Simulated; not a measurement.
# Ca2Si2Ni4HgSe, r2SCAN: a self-consistent calculation at fixed positions

Program: an electronic-structure code (development build), plane waves with its own PAW datasets. The cell is a stack of two films. It was generated, and needn't be a real material.

## Input

Lengths are in Å, energies in eV and positions fractional. Keys for the starting density, mixing and convergence are left out.

```yaml
crystal:
  lattice:
    - [4.240018, -0.058974, -0.049499]
    - [2.068935, 3.646672, -0.019669]
    - [-0.156776, 0.018582, 13.499769]
  atoms:
    - { symbol: Ca, position: [0.273633, 0.908902, 0.265853] }
    - { symbol: Ca, position: [0.576436, 0.229622, 0.642524] }
    - { symbol: Si, position: [0.946268, 0.545148, 0.093435] }
    - { symbol: Si, position: [0.904401, 0.596517, 0.443858] }
    - { symbol: Ni, position: [0.223713, 0.912177, 0.064412], spin: 2.0 }
    - { symbol: Ni, position: [0.668708, 0.105651, 0.41625], spin: 2.0 }
    - { symbol: Ni, position: [0.240759, 0.888244, 0.497619], spin: 2.0 }
    - { symbol: Ni, position: [0.539831, 0.189556, 0.123716], spin: 2.0 }
    - { symbol: Hg, position: [0.014307, 0.537608, 0.797474] }
    - { symbol: Se, position: [0.34939, 0.890348, 0.874164] }
kpoints:
  mp_grid: { grid: [5, 5, 2], shift: [0.0, 0.0, 0.5] }
magnetization:
  spin_polarized: true
scf:
  occupations: { method: fermi_dirac }
hamiltonian:
  pseudopotentials: { kind: paw }
  xc: r2scan
basis:
  ecutwfc: 500
```

## Result

- Free energy: -47609.5737 eV per cell, -4760.9574 eV per atom (its zero depends on the PAW datasets)
- Energy extrapolated to zero smearing: -47609.4730 eV per cell
- Valence electrons: 136
- k-points at the start of the run: 25
- Spin: collinear, with every site's spin moment under 0.01 μB

Electrons near each atom are the smooth valence density's integral over a sphere (radii in Å: Ca 1.40, Si 1.40, Ni 1.38, Hg 1.40, Se 1.40). The spheres may overlap, only waves up to 11 Å⁻¹ are summed, and the values aren't ionic charges.

| Atom | Electrons |
|---|---|
| Ca 1 | 8.43 |
| Ca 2 | 8.34 |
| Si 3 | 3.33 |
| Si 4 | 3.83 |
| Ni 5 | 17.72 |
| Ni 6 | 17.91 |
| Ni 7 | 17.58 |
| Ni 8 | 17.71 |
| Hg 9 | 18.69 |
| Se 10 | 15.01 |

Long-wave Fourier components of the smooth valence density, as its integral over the cell times exp(-iG·r), in electrons:

| h k l | d, Å | Re | Im |
|---|---|---|---|
| 0 0 1 | 13.497 | 5.27 | -4.28 |
| 0 0 2 | 6.748 | 15.6 | 3.36 |
| 0 0 3 | 4.499 | -36.0 | -37.5 |
| 1 0 0 | 3.716 | -14.8 | -26.1 |
| 0 1 0 | 3.675 | 40.0 | 4.17 |
| 1 1 0 | 3.628 | 8.96 | 0.11 |
| 1 0 -1 | 3.603 | -3.09 | -32.6 |
| 1 0 1 | 3.563 | 3.39 | 0.43 |
| 0 1 1 | 3.548 | -15.1 | -19.9 |
| 0 1 -1 | 3.544 | 6.17 | 29.8 |
| 1 1 -1 | 3.520 | -16.0 | 3.45 |
| 1 1 1 | 3.487 | -2.48 | -27.2 |
| 0 0 4 | 3.374 | -15.3 | -13.8 |
| 1 0 -2 | 3.285 | -5.58 | -21.9 |

This state isn't known to be the ground state.
